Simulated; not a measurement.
# Mg2Si2Ce, PBE: a self-consistent calculation at fixed positions

Program: an electronic-structure code (development build), plane waves with its own PAW datasets. The cell is strained, with displaced atoms. It was generated, and needn't be a real material.

## Input

Lengths are in Å, energies in eV and positions fractional. Keys for the starting density, mixing and convergence are left out.

```yaml
crystal:
  lattice:
    - [4.24537, -0.006543, 0.10643]
    - [-0.006543, 4.275983, -0.076706]
    - [0.144369, -0.104049, 5.544029]
  atoms:
    - { symbol: Mg, position: [0.954032, 0.509468, 0.481135] }
    - { symbol: Mg, position: [0.484414, 0.999502, 0.480162] }
    - { symbol: Si, position: [0.503405, 0.481918, 0.242162] }
    - { symbol: Si, position: [0.475006, 0.527776, 0.778879] }
    - { symbol: Ce, position: [0.014656, 0.001154, 0.006549] }
kpoints:
  mp_grid: { grid: [4, 4, 3], shift: [0.0, 0.0, 0.5] }
magnetization:
  spin_polarized: false
scf:
  occupations: { method: fermi_dirac }
  lower_state_search: "off"
hamiltonian:
  pseudopotentials: { kind: paw }
  xc: pbe
basis:
  ecutwfc: 420
```

## Result

- Free energy: -11695.9213 eV per cell, -2339.1843 eV per atom (its zero depends on the PAW datasets)
- Energy extrapolated to zero smearing: -11695.8176 eV per cell
- Valence electrons: 40
- k-points at the start of the run: 26
- Spin: not polarised

Electrons near each atom are the smooth valence density's integral over a sphere (radii in Å: Mg 1.40, Si 1.40, Ce 1.40). The spheres may overlap, only waves up to 11 Å⁻¹ are summed, and the values aren't ionic charges.

| Atom | Electrons |
|---|---|
| Mg 1 | 9.28 |
| Mg 2 | 9.25 |
| Si 3 | 3.48 |
| Si 4 | 3.33 |
| Ce 5 | 9.30 |

Long-wave Fourier components of the smooth valence density, as its integral over the cell times exp(-iG·r), in electrons:

| h k l | d, Å | Re | Im |
|---|---|---|---|
| 0 0 1 | 5.536 | -8.04 | -2.54 |
| 0 1 0 | 4.274 | 2.87 | 0.60 |
| 1 0 0 | 4.241 | 2.50 | 0.57 |
| 1 0 1 | 3.453 | 5.97 | -2.11 |
| 0 1 -1 | 3.445 | 5.68 | -0.23 |
| 0 1 1 | 3.325 | 4.61 | -0.69 |
| 1 0 -1 | 3.287 | 4.76 | -1.83 |
| 1 -1 0 | 3.013 | -7.14 | -3.31 |
| 1 1 0 | 3.008 | -7.32 | -2.73 |
| 0 0 2 | 2.768 | 15.4 | 3.26 |
| 1 -1 1 | 2.718 | 16.1 | 4.04 |
| 1 1 1 | 2.655 | 16.6 | 3.29 |
| 1 1 -1 | 2.631 | 16.8 | 0.42 |
| 1 -1 -1 | 2.580 | 16.7 | 1.28 |

This state isn't known to be the ground state.
